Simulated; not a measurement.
# B6Th, r2SCAN: a self-consistent calculation at fixed positions

Program: an electronic-structure code (development build), plane waves with its own PAW datasets. The cell is a known structure type with other elements put in, at an estimated volume, with no exact symmetry. It was generated, and needn't be a real material.

## Input

Lengths are in Å, energies in eV and positions fractional. Keys for the starting density, mixing and convergence are left out.

```yaml
crystal:
  lattice:
    - [4.20382912, -0.08092662, -0.04218617]
    - [-0.08092662, 4.19693668, 0.02320133]
    - [-0.04218617, 0.02320133, 4.16425509]
  atoms:
    - { symbol: B, position: [0.199593, 0.500554, 0.495165] }
    - { symbol: B, position: [0.507327, 0.199518, 0.50553] }
    - { symbol: B, position: [0.793444, 0.498899, 0.496013] }
    - { symbol: B, position: [0.491488, 0.796052, 0.493434] }
    - { symbol: B, position: [0.509988, 0.493807, 0.203535] }
    - { symbol: B, position: [0.502607, 0.491714, 0.802653] }
    - { symbol: Th, position: [0.006631, 0.004528, 0.002203] }
kpoints:
  mp_grid: { grid: [4, 4, 4], shift: [0.0, 0.0, 0.0] }
magnetization:
  spin_polarized: false
scf:
  occupations: { method: fermi_dirac }
  lower_state_search: "off"
hamiltonian:
  pseudopotentials: { kind: paw }
  xc: r2scan
basis:
  ecutwfc: 500
```

## Result

- Free energy: -14187.3234 eV per cell, -2026.7605 eV per atom (its zero depends on the PAW datasets)
- Energy extrapolated to zero smearing: -14187.3029 eV per cell
- Valence electrons: 30
- k-points at the start of the run: 36
- Spin: not polarised

Electrons near each atom are the smooth valence density's integral over a sphere (radii in Å: B 1.15, Th 1.40). The spheres may overlap, only waves up to 11 Å⁻¹ are summed, and the values aren't ionic charges.

| Atom | Electrons |
|---|---|
| B 1 | 3.49 |
| B 2 | 3.57 |
| B 3 | 3.61 |
| B 4 | 3.53 |
| B 5 | 3.63 |
| B 6 | 3.53 |
| Th 7 | 8.46 |

Long-wave Fourier components of the smooth valence density, as its integral over the cell times exp(-iG·r), in electrons:

| h k l | d, Å | Re | Im |
|---|---|---|---|
| 1 0 0 | 4.201 | -0.62 | -0.09 |
| 0 1 0 | 4.194 | -0.59 | -0.37 |
| 0 0 1 | 4.163 | -0.57 | -0.25 |
| 1 -1 0 | 3.027 | 4.85 | -0.33 |
| 1 0 -1 | 2.987 | 4.78 | -0.09 |
| 0 1 1 | 2.971 | 4.88 | -0.11 |
| 0 1 -1 | 2.939 | 4.52 | -0.21 |
| 1 0 1 | 2.928 | 4.66 | -0.18 |
| 1 1 0 | 2.913 | 4.73 | -0.28 |
| 1 -1 -1 | 2.474 | 4.36 | -0.03 |
| 1 -1 1 | 2.423 | 4.16 | -0.09 |
| 1 1 -1 | 2.394 | 3.86 | -0.08 |
| 1 1 1 | 2.380 | 3.52 | -0.15 |
| 2 0 0 | 2.100 | 2.85 | -0.26 |

This state isn't known to be the ground state.
